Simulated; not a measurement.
# Li3LaBi2, a composed functional: a self-consistent calculation at fixed positions

Program: an electronic-structure code (development build), plane waves with its own PAW datasets. The cell is strained, with displaced atoms. It was generated, and needn't be a real material.

## Input

Lengths are in Å, energies in eV and positions fractional. Keys for the starting density, mixing and convergence are left out.

```yaml
crystal:
  lattice:
    - [4.78995, -0.06301, 0.085604]
    - [-2.449543, 4.182432, -0.006035]
    - [0.137358, 0.068122, 7.852629]
  atoms:
    - { symbol: Li, position: [0.350996, 0.746278, 0.63635] }
    - { symbol: Li, position: [0.636569, 0.342986, 0.325542] }
    - { symbol: Li, position: [0.045609, 0.994619, 0.50826] }
    - { symbol: La, position: [0.997119, 0.08481, 0.99437] }
    - { symbol: Bi, position: [0.285385, 0.673029, 0.234726] }
    - { symbol: Bi, position: [0.660259, 0.347356, 0.721173] }
kpoints:
  mp_grid: { grid: [5, 4, 3], shift: [0.5, 0.0, 0.0] }
magnetization:
  spin_polarized: false
scf:
  occupations: { method: fermi_dirac, width: 0.0699 }
  lower_state_search: "off"
hamiltonian:
  pseudopotentials: { kind: paw }
  xc: { exchange: { rpw86: 0.83, slater: 0.17 }, correlation: vwn5 }
basis:
  ecutwfc: 420
```

## Result

- Free energy: -31943.5062 eV per cell, -5323.9177 eV per atom (its zero depends on the PAW datasets)
- Energy extrapolated to zero smearing: -31943.5060 eV per cell
- Valence electrons: 50
- k-points at the start of the run: 31
- Spin: not polarised

Electrons near each atom are the smooth valence density's integral over a sphere (radii in Å: Li 1.40, La 1.40, Bi 1.40). The spheres may overlap, only waves up to 11 Å⁻¹ are summed, and the values aren't ionic charges.

| Atom | Electrons |
|---|---|
| Li 1 | 2.69 |
| Li 2 | 2.66 |
| Li 3 | 2.46 |
| La 4 | 8.16 |
| Bi 5 | 13.08 |
| Bi 6 | 13.06 |

Long-wave Fourier components of the smooth valence density, as its integral over the cell times exp(-iG·r), in electrons:

| h k l | d, Å | Re | Im |
|---|---|---|---|
| 0 0 1 | 7.848 | 2.36 | -0.04 |
| 1 -1 0 | 4.195 | -7.30 | -1.16 |
| 0 1 0 | 4.149 | -4.87 | -2.00 |
| 1 0 0 | 4.099 | -2.57 | -1.99 |
| 0 0 2 | 3.924 | -13.3 | -5.78 |
| 1 -1 1 | 3.734 | 16.5 | 9.14 |
| 0 1 1 | 3.696 | 17.2 | -0.83 |
| 1 0 1 | 3.694 | -9.27 | -3.75 |
| 1 -1 -1 | 3.666 | -8.35 | 2.56 |
| 0 1 -1 | 3.641 | -9.61 | -1.36 |
| 1 0 -1 | 3.576 | 19.8 | 1.06 |
| 1 -1 2 | 2.898 | 14.6 | 7.17 |
| 1 0 2 | 2.892 | 9.93 | 2.13 |
| 0 1 2 | 2.877 | 15.3 | -0.47 |

This state isn't known to be the ground state.
